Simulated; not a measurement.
# UO2, PBE +U with spin-orbit coupling: a self-consistent calculation at fixed positions

Program: an electronic-structure code (development build), plane waves with its own PAW datasets. The cell is a known structure type with other elements put in, at an estimated volume. It was generated, and needn't be a real material.

## Input

Lengths are in Å, energies in eV and positions fractional. Keys for the starting density, mixing and convergence are left out.

```yaml
crystal:
  lattice:
    - [0.0, 2.7778821, 2.7778821]
    - [2.7778821, 0.0, 2.7778821]
    - [2.7778821, 2.7778821, 0.0]
  atoms:
    - { symbol: U, position: [0.0, 0.0, 0.0] }
    - { symbol: O, position: [0.25, 0.25, 0.25] }
    - { symbol: O, position: [0.75, 0.75, 0.75] }
kpoints:
  mp_grid: { grid: [6, 6, 6], shift: [0.0, 0.0, 0.0] }
magnetization:
  noncollinear: true
  spin_orbit: true
scf:
  occupations: { method: fermi_dirac, width: 0.0241 }
hamiltonian:
  pseudopotentials: { kind: paw_fr }
  xc: pbe
  hubbard:
    projectors: all-electron-ortho-atomic
    sites: [{ species: U, l: f, u_eff: 2.15 }]
basis:
  ecutwfc: 420
```

## Result

- Free energy: -15313.6984 eV per cell, -5104.5661 eV per atom (its zero depends on the PAW datasets)
- Energy extrapolated to zero smearing: -15313.6984 eV per cell
- Valence electrons: 26
- k-points at the start of the run: 112 (the crystal's symmetry wasn't imposed)
- Spin: spinor wavefunctions, with every site's spin moment under 0.01 μB

Electrons near each atom are the smooth valence density's integral over a sphere (radii in Å: U 1.40, O 0.95). The spheres may overlap, only waves up to 11 Å⁻¹ are summed, and the values aren't ionic charges.

| Atom | Electrons |
|---|---|
| U 1 | 10.80 |
| O 2 | 5.72 |
| O 3 | 5.72 |

Eigenvalues of the Hubbard occupation matrices (spin and orbital together):

- U 1 5f: 0.04 0.04 0.04 0.04 0.04 0.04 0.04 0.04 0.07 0.07 0.13 0.13 0.97 0.97

Long-wave Fourier components of the smooth valence density, as the integral over the cell of the density times exp(-iG·r), in electrons:

| h k l | d, Å | Re | Im |
|---|---|---|---|
| 1 1 1 | 3.208 | 6.10 | 0.00 |
| 0 0 1 | 3.208 | 6.12 | 0.00 |
| 0 1 0 | 3.208 | 6.10 | 0.00 |
| 1 0 0 | 3.208 | 6.10 | 0.00 |
| 0 1 1 | 2.778 | -3.81 | 0.00 |
| 1 0 1 | 2.778 | -3.81 | 0.00 |
| 1 1 0 | 2.778 | -3.81 | 0.00 |
| 1 1 2 | 1.964 | 7.87 | 0.00 |
| 1 2 1 | 1.964 | 7.89 | 0.00 |
| 1 -1 0 | 1.964 | 7.89 | 0.00 |
| 2 1 1 | 1.964 | 7.89 | 0.00 |
| 0 1 -1 | 1.964 | 7.87 | 0.00 |
| 1 0 -1 | 1.964 | 7.87 | 0.00 |
| 1 -1 1 | 1.675 | 0.88 | 0.00 |

A later search on this cell and these settings reached a lower state, so the state above isn't the ground state. An open f shell has many self-consistent states, and a run often ends in a higher one.
